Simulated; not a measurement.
# B12Co18Hf6, r2SCAN: a self-consistent calculation at fixed positions

Program: an electronic-structure code (development build), plane waves with its own PAW datasets. The cell is a slab in vacuum. It was generated, and needn't be a real material.

## Input

Lengths are in Å, energies in eV and positions fractional. Keys for the starting density, mixing and convergence are left out.

```yaml
crystal:
  lattice:
    - [5.041391, 0.0, 0.0]
    - [2.704361, 4.155735, 0.0]
    - [0.0, 0.0, 33.30876064]
  atoms:
    - { symbol: B, position: [0.33843, 0.354827, 0.30276726] }
    - { symbol: B, position: [0.317746, 0.377475, 0.3890088] }
    - { symbol: B, position: [0.400507, 0.355668, 0.47748819] }
    - { symbol: B, position: [0.361282, 0.340439, 0.57369092] }
    - { symbol: B, position: [0.396227, 0.415925, 0.65989383] }
    - { symbol: B, position: [0.410916, 0.359631, 0.74481188] }
    - { symbol: B, position: [0.67058, 0.684125, 0.30433984] }
    - { symbol: B, position: [0.714836, 0.680263, 0.3911032] }
    - { symbol: B, position: [0.720174, 0.680927, 0.47590774] }
    - { symbol: B, position: [0.712966, 0.670649, 0.57301302] }
    - { symbol: B, position: [0.729452, 0.706545, 0.65558759] }
    - { symbol: B, position: [0.73139, 0.725509, 0.74136878] }
    - { symbol: Co, position: [0.474161, 0.550106, 0.25541277] }
    - { symbol: Co, position: [0.532766, 0.463419, 0.34733133] }
    - { symbol: Co, position: [0.523878, 0.526932, 0.43693635] }
    - { symbol: Co, position: [0.536426, 0.556406, 0.52552689] }
    - { symbol: Co, position: [0.567926, 0.530976, 0.61650584] }
    - { symbol: Co, position: [0.616167, 0.474741, 0.69804858] }
    - { symbol: Co, position: [0.500479, 0.018341, 0.2589749] }
    - { symbol: Co, position: [0.537715, 0.036294, 0.34131772] }
    - { symbol: Co, position: [0.580352, 0.968138, 0.43798158] }
    - { symbol: Co, position: [0.507239, 0.039318, 0.52730204] }
    - { symbol: Co, position: [0.537452, 0.080057, 0.614804] }
    - { symbol: Co, position: [0.576284, 0.048935, 0.70461003] }
    - { symbol: Co, position: [0.026914, 0.442265, 0.25518812] }
    - { symbol: Co, position: [0.002537, 0.487868, 0.3512261] }
    - { symbol: Co, position: [0.021116, 0.527185, 0.43454872] }
    - { symbol: Co, position: [0.056267, 0.502733, 0.52725238] }
    - { symbol: Co, position: [0.062445, 0.506859, 0.61049066] }
    - { symbol: Co, position: [0.064475, 0.529206, 0.70573014] }
    - { symbol: Hf, position: [0.998799, 0.039108, 0.30401271] }
    - { symbol: Hf, position: [0.019764, 0.007352, 0.39188199] }
    - { symbol: Hf, position: [0.061542, 0.022605, 0.48170615] }
    - { symbol: Hf, position: [0.021483, 0.038013, 0.56847582] }
    - { symbol: Hf, position: [0.040515, 0.058742, 0.65728943] }
    - { symbol: Hf, position: [0.107224, 0.026911, 0.74224453] }
kpoints:
  mp_grid: { grid: [4, 4, 1], shift: [0.5, 0.5, 0.0] }
magnetization:
  spin_polarized: false
scf:
  occupations: { method: gaussian, width: 0.0404 }
  lower_state_search: "off"
hamiltonian:
  pseudopotentials: { kind: paw }
  xc: r2scan
efield:
  axis: 3
  dipole_correction: true
  amplitude: -0.028
basis:
  ecutwfc: 500
```

## Result

- Free energy: -188643.2528 eV per cell, -5240.0904 eV per atom (its zero depends on the PAW datasets)
- Energy extrapolated to zero smearing: -188643.2419 eV per cell
- Valence electrons: 498
- k-points at the start of the run: 8
- Spin: not polarised

Electrons near each atom are the smooth valence density's integral over a sphere (radii in Å: B 1.15, Co 1.39, Hf 1.40). The spheres may overlap, only waves up to 11 Å⁻¹ are summed, and the values aren't ionic charges.

| Atom | Electrons |
|---|---|
| B 1 | 3.24 |
| B 2 | 3.26 |
| B 3 | 3.09 |
| B 4 | 3.73 |
| B 5 | 3.38 |
| B 6 | 2.85 |
| B 7 | 3.04 |
| B 8 | 3.35 |
| B 9 | 3.52 |
| B 10 | 3.22 |
| B 11 | 3.05 |
| B 12 | 3.03 |
| Co 13 | 16.74 |
| Co 14 | 17.76 |
| Co 15 | 17.60 |
| Co 16 | 17.38 |
| Co 17 | 17.81 |
| Co 18 | 17.84 |
| Co 19 | 17.09 |
| Co 20 | 17.91 |
| Co 21 | 17.97 |
| Co 22 | 17.51 |
| Co 23 | 17.89 |
| Co 24 | 17.92 |
| Co 25 | 16.91 |
| Co 26 | 17.91 |
| Co 27 | 17.99 |
| Co 28 | 17.50 |
| Co 29 | 17.97 |
| Co 30 | 17.77 |
| Hf 31 | 23.99 |
| Hf 32 | 23.97 |
| Hf 33 | 23.97 |
| Hf 34 | 23.99 |
| Hf 35 | 24.12 |
| Hf 36 | 23.87 |

Long-wave Fourier components of the smooth valence density, as its integral over the cell times exp(-iG·r), in electrons:

| h k l | d, Å | Re | Im |
|---|---|---|---|
| 0 0 1 | 33.309 | -296 | -3.90 |
| 0 0 2 | 16.654 | -30.7 | -5.22 |
| 0 0 3 | 11.103 | 96.2 | 7.69 |
| 0 0 4 | 8.327 | 28.8 | 5.16 |
| 0 0 5 | 6.662 | -52.6 | -5.22 |
| 0 0 6 | 5.551 | -30.3 | -13.0 |
| 0 0 7 | 4.758 | 36.8 | 9.37 |
| 1 1 0 | 4.394 | 19.7 | -23.3 |
| 1 1 1 | 4.356 | -6.98 | 22.3 |
| 1 1 -1 | 4.356 | -21.2 | -2.06 |
| 1 1 2 | 4.249 | -4.16 | 6.34 |
| 1 1 -2 | 4.249 | 4.65 | 1.93 |
| 1 0 0 | 4.226 | 26.4 | -5.91 |
| 1 0 1 | 4.192 | -13.1 | 13.3 |

This state isn't known to be the ground state.
